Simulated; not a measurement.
# Sr2S2O6, r2SCAN: a self-consistent calculation at fixed positions

Program: an electronic-structure code (development build), plane waves with its own PAW datasets. The cell is a known structure type with other elements put in, then strained and with its atoms displaced. It was generated, and needn't be a real material.

## Input

Lengths are in Å, energies in eV and positions fractional. Keys for the starting density, mixing and convergence are left out.

```yaml
crystal:
  lattice:
    - [6.471132, -0.149484, -0.079391]
    - [-0.124564, 5.274049, 0.115696]
    - [-1.364894, 0.120169, 4.345446]
  atoms:
    - { symbol: Sr, position: [0.670816, 0.264626, 0.306592] }
    - { symbol: Sr, position: [0.287313, 0.719992, 0.652859] }
    - { symbol: S, position: [0.157828, 0.232554, 0.062438] }
    - { symbol: S, position: [0.848548, 0.749648, 0.901131] }
    - { symbol: O, position: [0.122047, 0.261737, 0.713062] }
    - { symbol: O, position: [0.878501, 0.738341, 0.311392] }
    - { symbol: O, position: [0.356312, 0.450902, 0.173535] }
    - { symbol: O, position: [0.683501, 0.034758, 0.806079] }
    - { symbol: O, position: [0.656425, 0.479996, 0.801138] }
    - { symbol: O, position: [0.333727, 0.991543, 0.167052] }
kpoints:
  mp_grid: { grid: [3, 4, 4], shift: [0.5, 0.5, 0.5] }
magnetization:
  spin_polarized: false
scf:
  occupations: { method: fermi_dirac, width: 0.0467 }
  lower_state_search: "off"
hamiltonian:
  pseudopotentials: { kind: paw }
  xc: r2scan
basis:
  ecutwfc: 500
```

## Result

- Free energy: -12336.7608 eV per cell, -1233.6761 eV per atom (its zero depends on the PAW datasets)
- Energy extrapolated to zero smearing: -12336.7608 eV per cell
- Valence electrons: 68
- k-points at the start of the run: 24
- Spin: not polarised

Electrons near each atom are the smooth valence density's integral over a sphere (radii in Å: Sr 1.40, S 1.32, O 0.95). The spheres may overlap, only waves up to 11 Å⁻¹ are summed, and the values aren't ionic charges.

| Atom | Electrons |
|---|---|
| Sr 1 | 8.16 |
| Sr 2 | 7.98 |
| S 3 | 7.09 |
| S 4 | 5.58 |
| O 5 | 5.87 |
| O 6 | 5.59 |
| O 7 | 5.83 |
| O 8 | 5.58 |
| O 9 | 5.61 |
| O 10 | 5.75 |

Long-wave Fourier components of the smooth valence density, as its integral over the cell times exp(-iG·r), in electrons:

| h k l | d, Å | Re | Im |
|---|---|---|---|
| 1 0 0 | 6.148 | -4.00 | -0.26 |
| 0 1 0 | 5.266 | -2.23 | -3.42 |
| 0 0 1 | 4.325 | 5.74 | 0.74 |
| 1 0 -1 | 4.204 | 0.51 | -3.19 |
| 1 -1 0 | 4.064 | 2.26 | -3.23 |
| 1 1 0 | 3.938 | 0.65 | 3.30 |
| 0 1 1 | 3.413 | -0.83 | -3.98 |
| 1 -1 -1 | 3.390 | 17.6 | 0.60 |
| 0 1 -1 | 3.276 | 3.71 | -2.42 |
| 1 1 -1 | 3.190 | -11.2 | -2.42 |
| 1 0 1 | 3.112 | -4.31 | 1.55 |
| 2 0 0 | 3.074 | -16.2 | -0.93 |
| 2 0 -1 | 2.979 | -16.6 | 3.54 |
| 1 1 1 | 2.696 | 1.26 | 0.68 |

This state isn't known to be the ground state.
